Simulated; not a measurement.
# KPdF3, B3LYP: a self-consistent calculation at fixed positions

Program: an electronic-structure code (development build), plane waves with its own PAW datasets. The cell is a known structure type with other elements put in, then strained and with its atoms displaced. It was generated, and needn't be a real material.

## Input

Lengths are in Å, energies in eV and positions fractional. Keys for the starting density, mixing and convergence are left out.

```yaml
crystal:
  lattice:
    - [3.825412, 0.037027, -0.07074]
    - [0.037027, 3.952982, -0.06646]
    - [-0.07074, -0.06646, 3.92446]
  atoms:
    - { symbol: K, position: [0.509714, 0.498544, 0.511854], spin: 0.0 }
    - { symbol: Pd, position: [0.008827, 0.047618, 0.989067], spin: 1.0 }
    - { symbol: F, position: [0.490551, 0.01333, 0.975346], spin: 0.0 }
    - { symbol: F, position: [0.985461, 0.504252, 0.989361], spin: 0.0 }
    - { symbol: F, position: [0.003172, 0.996347, 0.495907], spin: 0.0 }
kpoints:
  mp_grid: { grid: [3, 3, 3], shift: [0, 0, 0] }
magnetization:
  spin_polarized: true
scf:
  occupations: { method: fermi_dirac, width: 0.0118 }
hamiltonian:
  pseudopotentials: { kind: paw }
  xc: b3lyp
basis:
  ecutwfc: 420
```

## Result

The hybrid ran on the mesh above. Its free energy and density were then corrected to a 5×5×5 mesh, by adding the change that a BLYP run showed between the two meshes.

- Free energy: -10960.1643 eV per cell, -2192.0329 eV per atom (its zero depends on the PAW datasets)
- Valence electrons: 48
- k-points at the start of the run: 14
- Spin: collinear
- Total spin moment of the cell: about 0.0 μB

Electrons near each atom are the smooth valence density's integral over a sphere (radii in Å: K 1.40, Pd 1.40, F 0.96). The spheres may overlap, only waves up to 11 Å⁻¹ are summed, and the values aren't ionic charges. The spin moments are the program's own, from other spheres that don't overlap.

| Atom | Electrons | Spin moment, μB |
|---|---|---|
| K 1 | 7.89 | 0.00 |
| Pd 2 | 18.42 | 0.04 |
| F 3 | 6.88 | 0.00 |
| F 4 | 6.88 | 0.01 |
| F 5 | 6.84 | 0.01 |

Long-wave Fourier components of the smooth valence density, as its integral over the cell times exp(-iG·r), in electrons:

| h k l | d, Å | Re | Im |
|---|---|---|---|
| 0 1 0 | 3.951 | 13.0 | -4.28 |
| 0 0 1 | 3.921 | 13.5 | 2.59 |
| 1 0 0 | 3.823 | 13.5 | -0.29 |
| 0 1 -1 | 2.830 | 9.64 | -4.31 |
| 1 0 -1 | 2.788 | 10.3 | -0.40 |
| 1 1 0 | 2.773 | 9.64 | -4.20 |
| 0 1 1 | 2.738 | 9.85 | -2.85 |
| 1 -1 0 | 2.723 | 9.87 | 0.68 |
| 1 0 1 | 2.689 | 9.97 | -0.79 |
| 1 1 -1 | 2.318 | -9.26 | -2.88 |
| 1 -1 -1 | 2.239 | -8.40 | 1.65 |
| 1 -1 1 | 2.233 | -8.38 | 1.12 |
| 1 1 1 | 2.213 | -8.47 | -3.28 |
| 0 2 0 | 1.975 | 20.7 | -4.82 |

This state isn't known to be the ground state.
